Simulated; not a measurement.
# Co4B4, PBE: a self-consistent calculation at fixed positions

Program: an electronic-structure code (development build), plane waves with its own PAW datasets. The cell is a known structure type with other elements put in, at an estimated volume. It was generated, and needn't be a real material.

## Input

Lengths are in Å, energies in eV and positions fractional. Keys for the starting density, mixing and convergence are left out.

```yaml
crystal:
  lattice:
    - [3.846431, 0.0, 0.0]
    - [0.0, 3.846431, 0.0]
    - [0.0, 0.0, 3.846431]
  atoms:
    - { symbol: Co, position: [0.14, 0.14, 0.14] }
    - { symbol: Co, position: [0.36, 0.86, 0.64] }
    - { symbol: Co, position: [0.64, 0.36, 0.86] }
    - { symbol: Co, position: [0.86, 0.64, 0.36] }
    - { symbol: B, position: [0.843, 0.843, 0.843] }
    - { symbol: B, position: [0.657, 0.157, 0.343] }
    - { symbol: B, position: [0.343, 0.657, 0.157] }
    - { symbol: B, position: [0.157, 0.343, 0.657] }
kpoints:
  mp_grid: { grid: [5, 5, 5], shift: [0.5, 0.5, 0.5] }
magnetization:
  spin_polarized: false
scf:
  occupations: { method: fermi_dirac }
  lower_state_search: "off"
hamiltonian:
  pseudopotentials: { kind: paw }
  xc: pbe
basis:
  ecutwfc: 420
```

## Result

- Free energy: -21128.5602 eV per cell, -2641.0700 eV per atom (its zero depends on the PAW datasets)
- Energy extrapolated to zero smearing: -21128.4879 eV per cell
- Valence electrons: 80
- k-points at the start of the run: 11
- Spin: not polarised

Electrons near each atom are the smooth valence density's integral over a sphere (radii in Å: Co 1.39, B 1.15). The spheres may overlap, only waves up to 11 Å⁻¹ are summed, and the values aren't ionic charges.

| Atom | Electrons |
|---|---|
| Co 1 | 18.37 |
| Co 2 | 18.37 |
| Co 3 | 18.37 |
| Co 4 | 18.37 |
| B 5 | 3.28 |
| B 6 | 3.28 |
| B 7 | 3.28 |
| B 8 | 3.28 |

Long-wave Fourier components of the smooth valence density, as the integral over the cell of the density times exp(-iG·r), in electrons:

| h k l | d, Å | Re | Im |
|---|---|---|---|
| 0 1 1 | 2.720 | 0.00 | -21.4 |
| 0 1 -1 | 2.720 | 0.00 | -21.4 |
| 1 0 1 | 2.720 | 0.00 | -21.4 |
| 1 0 -1 | 2.720 | 0.00 | 21.4 |
| 1 1 0 | 2.720 | 0.00 | -21.4 |
| 1 -1 0 | 2.720 | 0.00 | -21.4 |
| 1 1 1 | 2.221 | 11.3 | 17.3 |
| 1 1 -1 | 2.221 | 11.3 | -17.3 |
| 1 -1 1 | 2.221 | 11.3 | -17.3 |
| 1 -1 -1 | 2.221 | 11.3 | 17.3 |
| 0 0 2 | 1.923 | -7.54 | 0.00 |
| 0 2 0 | 1.923 | -7.54 | 0.00 |
| 2 0 0 | 1.923 | -7.54 | 0.00 |
| 0 1 2 | 1.720 | 0.00 | -20.2 |

This state isn't known to be the ground state. Spin polarisation was switched off, and a magnetic state may lie much lower.
